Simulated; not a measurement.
# NiZn, r2SCAN: a self-consistent calculation at fixed positions

Program: an electronic-structure code (development build), plane waves with its own PAW datasets. The cell is a known structure type with other elements put in, then strained and with its atoms displaced. It was generated, and needn't be a real material.

## Input

Lengths are in Å, energies in eV and positions fractional. Keys for the starting density, mixing and convergence are left out.

```yaml
crystal:
  lattice:
    - [2.773301, -0.021702, 0.007954]
    - [-0.021702, 2.936993, -0.031314]
    - [0.007954, -0.031314, 2.858124]
  atoms:
    - { symbol: Ni, position: [0.003087, 0.016552, 0.010662] }
    - { symbol: Zn, position: [0.510947, 0.527809, 0.484324] }
kpoints:
  mp_grid: { grid: [6, 6, 6], shift: [0.0, 0.0, 0.5] }
magnetization:
  spin_polarized: false
scf:
  occupations: { method: fermi_dirac, width: 0.0356 }
  lower_state_search: "off"
hamiltonian:
  pseudopotentials: { kind: paw }
  xc: r2scan
basis:
  ecutwfc: 500
```

## Result

- Free energy: -9171.4191 eV per cell, -4585.7096 eV per atom (its zero depends on the PAW datasets)
- Energy extrapolated to zero smearing: -9171.4163 eV per cell
- Valence electrons: 30
- k-points at the start of the run: 108
- Spin: not polarised

Electrons near each atom are the smooth valence density's integral over a sphere (radii in Å: Ni 1.38, Zn 1.40). The spheres may overlap, only waves up to 11 Å⁻¹ are summed, and the values aren't ionic charges.

| Atom | Electrons |
|---|---|
| Ni 1 | 17.83 |
| Zn 2 | 11.70 |

Long-wave Fourier components of the smooth valence density, as its integral over the cell times exp(-iG·r), in electrons:

| h k l | d, Å | Re | Im |
|---|---|---|---|
| 0 1 0 | 2.936 | 5.22 | 0.06 |
| 0 0 1 | 2.858 | 5.12 | -1.71 |
| 1 0 0 | 2.773 | 5.06 | 0.30 |
| 0 1 -1 | 2.070 | 17.1 | -2.16 |
| 1 -1 0 | 2.031 | 17.0 | 1.58 |
| 0 1 1 | 2.026 | 16.9 | -2.29 |
| 1 1 0 | 2.001 | 16.6 | -2.82 |
| 1 0 1 | 1.996 | 16.8 | -0.72 |
| 1 0 -1 | 1.985 | 16.7 | -0.56 |
| 1 -1 1 | 1.671 | 3.58 | -0.94 |
| 1 1 -1 | 1.647 | 3.70 | 1.30 |
| 1 -1 -1 | 1.641 | 3.29 | 1.28 |
| 1 1 1 | 1.631 | 3.27 | -0.87 |
| 0 2 0 | 1.468 | 11.9 | -3.20 |

This state isn't known to be the ground state.
